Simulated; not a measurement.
# SmO6Ba2Re, r2SCAN: a self-consistent calculation at fixed positions

Program: an electronic-structure code (development build), plane waves with its own PAW datasets. The cell matches entry 1534221 of the Crystallography Open Database, at 1.001 times its volume per atom.

## Input

Lengths are in Å, energies in eV and positions fractional. Keys for the starting density, mixing and convergence are left out.

```yaml
crystal:
  lattice:
    - [0.0, 4.230127, 4.230127]
    - [4.230127, 0.0, 4.230127]
    - [4.230127, 4.230127, 0.0]
  atoms:
    - { symbol: Sm, position: [0.5, 0.5, 0.5] }
    - { symbol: O, position: [0.75, 0.25, 0.25] }
    - { symbol: O, position: [0.25, 0.75, 0.25] }
    - { symbol: O, position: [0.25, 0.75, 0.75] }
    - { symbol: O, position: [0.75, 0.25, 0.75] }
    - { symbol: O, position: [0.25, 0.25, 0.75] }
    - { symbol: O, position: [0.75, 0.75, 0.25] }
    - { symbol: Ba, position: [0.25, 0.25, 0.25] }
    - { symbol: Ba, position: [0.75, 0.75, 0.75] }
    - { symbol: Re, position: [0.0, 0.0, 0.0] }
kpoints:
  mp_grid: { grid: [4, 4, 4], shift: [0.0, 0.0, 0.0] }
magnetization:
  spin_polarized: false
scf:
  occupations: { method: fermi_dirac, width: 0.0354 }
  lower_state_search: standard
hamiltonian:
  pseudopotentials: { kind: paw }
  xc: r2scan
basis:
  ecutwfc: 500
```

## Result

- Free energy: -34484.8468 eV per cell, -3448.4847 eV per atom (its zero depends on the PAW datasets)
- Energy extrapolated to zero smearing: -34484.8196 eV per cell
- Valence electrons: 87
- k-points at the start of the run: 8
- Spin: not polarised

Electrons near each atom are the smooth valence density's integral over a sphere (radii in Å: Sm 1.40, O 0.95, Ba 1.40, Re 1.40). The spheres may overlap, only waves up to 11 Å⁻¹ are summed, and the values aren't ionic charges.

| Atom | Electrons |
|---|---|
| Sm 1 | 14.38 |
| O 2 | 5.70 |
| O 3 | 5.70 |
| O 4 | 5.70 |
| O 5 | 5.70 |
| O 6 | 5.70 |
| O 7 | 5.70 |
| Ba 8 | 7.34 |
| Ba 9 | 7.34 |
| Re 10 | 13.50 |

Long-wave Fourier components of the smooth valence density, as its integral over the cell times exp(-iG·r), in electrons:

| h k l | d, Å | Re | Im |
|---|---|---|---|
| 0 0 1 | 4.885 | -0.74 | 0.00 |
| 0 1 0 | 4.885 | -0.74 | 0.00 |
| 1 0 0 | 4.885 | -0.74 | 0.00 |
| 1 1 1 | 4.885 | -0.74 | 0.00 |
| 0 1 1 | 4.230 | 21.5 | 0.00 |
| 1 0 1 | 4.230 | 21.5 | 0.00 |
| 1 1 0 | 4.230 | 21.5 | 0.00 |
| 0 1 -1 | 2.991 | 14.4 | 0.00 |
| 1 0 -1 | 2.991 | 14.4 | 0.00 |
| 1 1 2 | 2.991 | 14.4 | 0.00 |
| 1 -1 0 | 2.991 | 14.4 | 0.00 |
| 1 2 1 | 2.991 | 14.4 | 0.00 |
| 2 1 1 | 2.991 | 14.4 | 0.00 |
| 0 1 2 | 2.551 | -0.55 | 0.00 |

This state isn't known to be the ground state.
